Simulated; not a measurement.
# SiCaO4Li2Zn2Ba2Ge2, PBE: a self-consistent calculation at fixed positions

Program: an electronic-structure code (development build), plane waves with its own PAW datasets. The cell is a stack of two films. It was generated, and needn't be a real material.

## Input

Lengths are in Å, energies in eV and positions fractional. Keys for the starting density, mixing and convergence are left out.

```yaml
crystal:
  lattice:
    - [4.885242, -0.048961, 0.229747]
    - [-0.189434, -4.596727, 0.046625]
    - [0.576232, -0.145386, 12.080755]
  atoms:
    - { symbol: Si, position: [0.384956, 0.858159, 0.04679] }
    - { symbol: Ca, position: [0.912472, 0.315936, 0.055007] }
    - { symbol: O, position: [0.556428, 0.007783, 0.16994] }
    - { symbol: O, position: [0.432058, 0.512533, 0.047343] }
    - { symbol: O, position: [0.034584, 0.490461, 0.24812] }
    - { symbol: O, position: [0.085721, 0.861789, 0.062306] }
    - { symbol: Li, position: [0.387258, 0.323337, 0.210222] }
    - { symbol: Li, position: [0.893256, 0.836766, 0.231866] }
    - { symbol: Zn, position: [0.634964, 0.649154, 0.681323] }
    - { symbol: Zn, position: [0.12905, 0.208609, 0.668662] }
    - { symbol: Ba, position: [0.622877, 0.164342, 0.461525] }
    - { symbol: Ba, position: [0.150394, 0.718728, 0.877487] }
    - { symbol: Ge, position: [0.665711, 0.187997, 0.788034] }
    - { symbol: Ge, position: [0.139201, 0.688009, 0.529019] }
kpoints:
  mp_grid: { grid: [4, 4, 2], shift: [0.0, 0.5, 0.0] }
magnetization:
  spin_polarized: false
scf:
  occupations: { method: fermi_dirac }
  lower_state_search: "off"
hamiltonian:
  pseudopotentials: { kind: paw }
  xc: pbe
basis:
  ecutwfc: 420
```

## Result

- Free energy: -32264.1280 eV per cell, -2304.5806 eV per atom (its zero depends on the PAW datasets)
- Energy extrapolated to zero smearing: -32264.0832 eV per cell
- Valence electrons: 116
- k-points at the start of the run: 16
- Spin: not polarised

Electrons near each atom are the smooth valence density's integral over a sphere (radii in Å: Si 1.40, Ca 1.40, O 0.95, Li 1.40, Zn 1.40, Ba 1.40, Ge 1.40). The spheres may overlap, only waves up to 11 Å⁻¹ are summed, and the values aren't ionic charges.

| Atom | Electrons |
|---|---|
| Si 1 | 6.52 |
| Ca 2 | 8.52 |
| O 3 | 5.66 |
| O 4 | 5.80 |
| O 5 | 5.53 |
| O 6 | 6.01 |
| Li 7 | 3.74 |
| Li 8 | 3.44 |
| Zn 9 | 11.13 |
| Zn 10 | 11.12 |
| Ba 11 | 7.34 |
| Ba 12 | 7.59 |
| Ge 13 | 12.83 |
| Ge 14 | 12.69 |

Long-wave Fourier components of the smooth valence density, as its integral over the cell times exp(-iG·r), in electrons:

| h k l | d, Å | Re | Im |
|---|---|---|---|
| 0 0 1 | 12.038 | 4.46 | 15.6 |
| 0 0 2 | 6.019 | -1.54 | -26.2 |
| 1 0 0 | 4.866 | 5.88 | -1.47 |
| 1 0 1 | 4.669 | -6.26 | -1.65 |
| 0 1 0 | 4.598 | -4.98 | -2.00 |
| 1 0 -1 | 4.369 | 3.01 | 6.75 |
| 0 1 1 | 4.329 | 5.77 | -3.44 |
| 0 1 -1 | 4.262 | -1.73 | -4.39 |
| 0 0 3 | 4.013 | -3.23 | -11.9 |
| 1 0 2 | 3.974 | 3.21 | -19.9 |
| 0 1 2 | 3.695 | -1.33 | 17.7 |
| 1 0 -2 | 3.619 | 14.3 | -12.2 |
| 0 1 -2 | 3.613 | -6.24 | 10.9 |
| 1 -1 0 | 3.398 | -18.4 | 0.42 |

This state isn't known to be the ground state.
